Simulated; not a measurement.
# AgO2In, a composed functional: a self-consistent calculation at fixed positions

Program: an electronic-structure code (development build), plane waves with its own PAW datasets. The cell is strained, with displaced atoms. It was generated, and needn't be a real material.

## Input

Lengths are in Å, energies in eV and positions fractional. Keys for the starting density, mixing and convergence are left out.

```yaml
crystal:
  lattice:
    - [1.6604, 2.805953, -0.095012]
    - [-1.648444, 2.79905, -0.037336]
    - [-0.114744, -2.015071, 6.213149]
  atoms:
    - { symbol: Ag, position: [0.996105, 0.996093, 0.995556] }
    - { symbol: O, position: [0.114446, 0.097291, 0.3279] }
    - { symbol: O, position: [0.904007, 0.886662, 0.667054] }
    - { symbol: In, position: [0.502434, 0.505219, 0.501015] }
kpoints:
  mp_grid: { grid: [4, 4, 2], shift: [0, 0, 0] }
magnetization:
  spin_polarized: false
scf:
  occupations: { method: gaussian, width: 0.1385 }
hamiltonian:
  pseudopotentials: { kind: paw }
  xc: { exchange: pbesol, correlation: pbesol, exx: { coeff: 0.251 } }
basis:
  ecutwfc: 420
```

## Result

The hybrid ran on the mesh above. Its free energy and density were then corrected to a 6×6×3 mesh, by adding the change that a PBEsol run showed between the two meshes.

- Free energy: -14217.9696 eV per cell, -3554.4924 eV per atom (its zero depends on the PAW datasets)
- Valence electrons: 44
- k-points at the start of the run: 20
- Spin: not polarised

Electrons near each atom are the smooth valence density's integral over a sphere (radii in Å: Ag 1.40, O 0.95, In 1.40). The spheres may overlap, only waves up to 11 Å⁻¹ are summed, and the values aren't ionic charges.

| Atom | Electrons |
|---|---|
| Ag 1 | 18.19 |
| O 2 | 5.73 |
| O 3 | 5.75 |
| In 4 | 11.72 |

Long-wave Fourier components of the smooth valence density, as the integral over the cell of the density times exp(-iG·r), in electrons:

| h k l | d, Å | Re | Im |
|---|---|---|---|
| 0 0 1 | 6.161 | 0.51 | 0.45 |
| 0 0 2 | 3.080 | 15.8 | 0.48 |
| 0 1 0 | 2.814 | 11.7 | 0.87 |
| 1 0 0 | 2.795 | 11.7 | 0.01 |
| 1 1 -1 | 2.788 | 11.1 | 0.40 |
| 1 0 -1 | 2.768 | 20.2 | -0.21 |
| 0 1 -1 | 2.713 | 19.8 | -0.17 |
| 1 1 0 | 2.645 | 20.1 | 0.23 |
| 1 1 -2 | 2.446 | 9.56 | -0.01 |
| 0 1 1 | 2.429 | 9.73 | -0.15 |
| 1 0 1 | 2.370 | 9.48 | 0.70 |
| 1 0 -2 | 2.320 | -2.58 | 0.31 |
| 0 1 -2 | 2.247 | -2.51 | -0.32 |
| 1 1 1 | 2.183 | -2.62 | 0.97 |

This state isn't known to be the ground state.
